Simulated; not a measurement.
# RuHf, a composed functional +U: a self-consistent calculation at fixed positions

Program: an electronic-structure code (development build), plane waves with its own PAW datasets. The cell is strained, with displaced atoms. It was generated, and needn't be a real material.

## Input

Lengths are in Å, energies in eV and positions fractional. Keys for the starting density, mixing and convergence are left out.

```yaml
crystal:
  lattice:
    - [3.18854, 0.001025, -4.1e-05]
    - [0.001025, 3.189807, -0.001029]
    - [-4.1e-05, -0.001029, 3.189724]
  atoms:
    - { symbol: Ru, position: [0.50075, 0.449389, 0.50912] }
    - { symbol: Hf, position: [0.970946, 0.003297, 0.974504] }
kpoints:
  mp_grid: { grid: [6, 6, 6], shift: [0.5, 0.5, 0.5] }
magnetization:
  spin_polarized: false
scf:
  occupations: { method: fermi_dirac, width: 0.1382 }
  lower_state_search: "off"
hamiltonian:
  pseudopotentials: { kind: paw }
  xc: { exchange: { b88: 0.63, rpw86: 0.37 }, correlation: pbe }
  hubbard:
    projectors: all-electron-ortho-atomic
    sites: [{ species: Ru, l: d, u_eff: 2.29 }]
basis:
  ecutwfc: 420
```

## Result

- Free energy: -21674.2169 eV per cell, -10837.1084 eV per atom (its zero depends on the PAW datasets)
- Energy extrapolated to zero smearing: -21674.1987 eV per cell
- Valence electrons: 42
- k-points at the start of the run: 108
- Spin: not polarised

Electrons near each atom are the smooth valence density's integral over a sphere (radii in Å: Ru 1.40, Hf 1.40). The spheres may overlap, only waves up to 11 Å⁻¹ are summed, and the values aren't ionic charges.

| Atom | Electrons |
|---|---|
| Ru 1 | 15.49 |
| Hf 2 | 24.28 |

Eigenvalues of the Hubbard occupation matrices (for one spin):

- Ru 1 4d: 0.63 0.63 0.83 0.83 0.84

Long-wave Fourier components of the smooth valence density, as its integral over the cell times exp(-iG·r), in electrons:

| h k l | d, Å | Re | Im |
|---|---|---|---|
| 0 1 0 | 3.190 | 8.34 | -3.62 |
| 0 0 1 | 3.190 | 7.60 | 3.50 |
| 1 0 0 | 3.188 | 7.51 | 3.35 |
| 0 1 -1 | 2.256 | 20.0 | 0.08 |
| 1 1 0 | 2.256 | 20.2 | 4.37 |
| 1 0 -1 | 2.255 | 20.7 | 0.67 |
| 1 0 1 | 2.255 | 19.9 | 4.19 |
| 0 1 1 | 2.255 | 20.4 | 3.71 |
| 1 -1 0 | 2.254 | 20.1 | 0.57 |
| 1 1 -1 | 1.842 | 6.36 | -1.76 |
| 1 -1 1 | 1.841 | 5.67 | 5.69 |
| 1 1 1 | 1.841 | 5.63 | 2.22 |
| 1 -1 -1 | 1.841 | 6.19 | 1.75 |
| 0 2 0 | 1.595 | 11.6 | 1.77 |

This state isn't known to be the ground state.
